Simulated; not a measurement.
# Sn2Be6, PBEsol: a self-consistent calculation at fixed positions

Program: an electronic-structure code (development build), plane waves with its own PAW datasets. The cell is a known structure type with other elements put in, at an estimated volume. It was generated, and needn't be a real material.

## Input

Lengths are in Å, energies in eV and positions fractional. Keys for the starting density, mixing and convergence are left out.

```yaml
crystal:
  lattice:
    - [4.561352, 0.0, 0.0]
    - [0.0, 4.561352, 0.0]
    - [0.0, 0.0, 4.561352]
  atoms:
    - { symbol: Sn, position: [0.0, 0.0, 0.0] }
    - { symbol: Sn, position: [0.5, 0.5, 0.5] }
    - { symbol: Be, position: [0.25, 0.0, 0.5] }
    - { symbol: Be, position: [0.5, 0.75, 0.0] }
    - { symbol: Be, position: [0.75, 0.0, 0.5] }
    - { symbol: Be, position: [0.5, 0.25, 0.0] }
    - { symbol: Be, position: [0.0, 0.5, 0.75] }
    - { symbol: Be, position: [0.0, 0.5, 0.25] }
kpoints:
  mp_grid: { grid: [4, 4, 4], shift: [0.0, 0.0, 0.0] }
magnetization:
  spin_polarized: false
scf:
  occupations: { method: fermi_dirac }
  lower_state_search: "off"
hamiltonian:
  pseudopotentials: { kind: paw }
  xc: pbesol
basis:
  ecutwfc: 420
```

## Result

- Free energy: -12436.7084 eV per cell, -1554.5885 eV per atom (its zero depends on the PAW datasets)
- Energy extrapolated to zero smearing: -12436.6615 eV per cell
- Valence electrons: 40
- k-points at the start of the run: 10
- Spin: not polarised

Electrons near each atom are the smooth valence density's integral over a sphere (radii in Å: Sn 1.40, Be 1.31). The spheres may overlap, only waves up to 11 Å⁻¹ are summed, and the values aren't ionic charges.

| Atom | Electrons |
|---|---|
| Sn 1 | 12.69 |
| Sn 2 | 12.69 |
| Be 3 | 1.96 |
| Be 4 | 1.96 |
| Be 5 | 1.96 |
| Be 6 | 1.96 |
| Be 7 | 1.96 |
| Be 8 | 1.96 |

Long-wave Fourier components of the smooth valence density, as its integral over the cell times exp(-iG·r), in electrons:

| h k l | d, Å | Re | Im |
|---|---|---|---|
| 0 1 1 | 3.225 | 16.0 | 0.00 |
| 0 1 -1 | 3.225 | 16.0 | 0.00 |
| 1 0 1 | 3.225 | 16.0 | 0.00 |
| 1 0 -1 | 3.225 | 16.0 | 0.00 |
| 1 1 0 | 3.225 | 16.0 | 0.00 |
| 1 -1 0 | 3.225 | 16.0 | 0.00 |
| 0 0 2 | 2.281 | 12.8 | 0.00 |
| 0 2 0 | 2.281 | 12.8 | 0.00 |
| 2 0 0 | 2.281 | 12.8 | 0.00 |
| 0 1 2 | 2.040 | 0.10 | 0.00 |
| 0 1 -2 | 2.040 | 0.10 | 0.00 |
| 0 2 1 | 2.040 | -0.10 | 0.00 |
| 0 2 -1 | 2.040 | -0.10 | 0.00 |
| 1 0 2 | 2.040 | -0.10 | 0.00 |

This state isn't known to be the ground state.
